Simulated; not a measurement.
# Fe3As3Au3, a composed functional: a self-consistent calculation at fixed positions

Program: an electronic-structure code (development build), plane waves with its own PAW datasets. The cell is a known structure type with other elements put in, at an estimated volume. It was generated, and needn't be a real material.

## Input

Lengths are in Å, energies in eV and positions fractional. Keys for the starting density, mixing and convergence are left out.

```yaml
crystal:
  lattice:
    - [6.54619817, 0.0, 0.0]
    - [-3.27309959, 5.66917704, 0.0]
    - [0.0, 0.0, 3.7042511]
  atoms:
    - { symbol: Fe, position: [0.2557, 0.0, 0.0] }
    - { symbol: Fe, position: [0.7443, 0.7443, 0.0] }
    - { symbol: Fe, position: [0.0, 0.2557, 0.0] }
    - { symbol: As, position: [0.3333, 0.6667, 0.0] }
    - { symbol: As, position: [0.6667, 0.3333, 0.0] }
    - { symbol: As, position: [0.0, 0.0, 0.5] }
    - { symbol: Au, position: [0.59, 0.0, 0.5] }
    - { symbol: Au, position: [0.41, 0.41, 0.5] }
    - { symbol: Au, position: [0.0, 0.59, 0.5] }
kpoints:
  mp_grid: { grid: [3, 3, 5], shift: [0.0, 0.0, 0.5] }
magnetization:
  spin_polarized: false
scf:
  occupations: { method: fermi_dirac }
  lower_state_search: "off"
hamiltonian:
  pseudopotentials: { kind: paw }
  xc: { exchange: { pbe: 0.6, slater: 0.4 }, correlation: lda }
basis:
  ecutwfc: 420
```

## Result

- Free energy: -67225.4942 eV per cell, -7469.4994 eV per atom (its zero depends on the PAW datasets)
- Energy extrapolated to zero smearing: -67225.3809 eV per cell
- Valence electrons: 150
- k-points at the start of the run: 12
- Spin: not polarised

Electrons near each atom are the smooth valence density's integral over a sphere (radii in Å: Fe 1.40, As 1.40, Au 1.40). The spheres may overlap, only waves up to 11 Å⁻¹ are summed, and the values aren't ionic charges.

| Atom | Electrons |
|---|---|
| Fe 1 | 15.73 |
| Fe 2 | 15.73 |
| Fe 3 | 15.73 |
| As 4 | 14.31 |
| As 5 | 14.31 |
| As 6 | 14.43 |
| Au 7 | 17.93 |
| Au 8 | 17.93 |
| Au 9 | 17.93 |

Long-wave Fourier components of the smooth valence density, as its integral over the cell times exp(-iG·r), in electrons:

| h k l | d, Å | Re | Im |
|---|---|---|---|
| 0 1 0 | 5.669 | 2.11 | 0.00 |
| 1 0 0 | 5.669 | 2.11 | 0.00 |
| 1 -1 0 | 5.669 | 2.09 | 0.00 |
| 0 0 1 | 3.704 | 8.48 | 0.00 |
| 1 1 0 | 3.273 | 2.96 | -0.11 |
| 1 -2 0 | 3.273 | 2.96 | -0.11 |
| 2 -1 0 | 3.273 | 2.96 | 0.11 |
| 0 1 1 | 3.101 | -1.33 | 0.00 |
| 0 1 -1 | 3.101 | -1.33 | 0.00 |
| 1 0 1 | 3.101 | -1.33 | 0.00 |
| 1 0 -1 | 3.101 | -1.33 | 0.00 |
| 1 -1 1 | 3.101 | -1.35 | 0.00 |
| 1 -1 -1 | 3.101 | -1.35 | 0.00 |
| 0 2 0 | 2.835 | 9.59 | 0.00 |

This state isn't known to be the ground state.
